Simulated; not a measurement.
# O2ErRb, r2SCAN: a self-consistent calculation at fixed positions

Program: an electronic-structure code (development build), plane waves with its own PAW datasets. The cell is strained, with displaced atoms. It was generated, and needn't be a real material.

## Input

Lengths are in Å, energies in eV and positions fractional. Keys for the starting density, mixing and convergence are left out.

```yaml
crystal:
  lattice:
    - [3.495425, -0.167484, -0.03516]
    - [-1.892758, 3.252602, -0.013024]
    - [-1.861964, 1.073792, 6.658008]
  atoms:
    - { symbol: O, position: [0.214133, 0.78325, 0.669434] }
    - { symbol: O, position: [0.787098, 0.230551, 0.317117] }
    - { symbol: Er, position: [0.517774, 0.4884, 0.495171] }
    - { symbol: Rb, position: [0.943286, 0.955659, 0.995172] }
kpoints:
  mp_grid: { grid: [6, 6, 3], shift: [0.0, 0.0, 0.0] }
magnetization:
  spin_polarized: false
scf:
  occupations: { method: fermi_dirac, width: 0.128 }
  lower_state_search: standard
hamiltonian:
  pseudopotentials: { kind: paw }
  xc: r2scan
basis:
  ecutwfc: 500
```

## Result

- Free energy: -16517.1874 eV per cell, -4129.2969 eV per atom (its zero depends on the PAW datasets)
- Energy extrapolated to zero smearing: -16516.9478 eV per cell
- Valence electrons: 43
- k-points at the start of the run: 56
- Spin: not polarised

Electrons near each atom are the smooth valence density's integral over a sphere (radii in Å: O 0.95, Er 1.40, Rb 1.40). The spheres may overlap, only waves up to 11 Å⁻¹ are summed, and the values aren't ionic charges.

| Atom | Electrons |
|---|---|
| O 1 | 5.66 |
| O 2 | 5.64 |
| Er 3 | 19.96 |
| Rb 4 | 7.50 |

Long-wave Fourier components of the smooth valence density, as its integral over the cell times exp(-iG·r), in electrons:

| h k l | d, Å | Re | Im |
|---|---|---|---|
| 0 0 1 | 6.649 | -17.5 | -0.60 |
| 0 0 2 | 3.324 | 14.1 | 0.71 |
| 1 -1 -1 | 3.144 | -9.45 | 3.38 |
| 0 1 0 | 3.129 | -8.99 | 0.07 |
| 1 -1 0 | 3.021 | 9.93 | -2.68 |
| 0 1 1 | 2.992 | 9.54 | 2.77 |
| 1 0 0 | 2.893 | -8.22 | 2.95 |
| 1 0 -1 | 2.838 | 8.90 | -0.34 |
| 0 1 -1 | 2.694 | 23.8 | 0.86 |
| 1 -1 -2 | 2.691 | 24.0 | -3.53 |
| 1 0 1 | 2.500 | 21.7 | 0.41 |
| 1 -1 1 | 2.475 | -3.49 | 2.75 |
| 0 1 2 | 2.451 | -4.21 | -0.45 |
| 1 0 -2 | 2.397 | -4.51 | 2.53 |

This state isn't known to be the ground state.
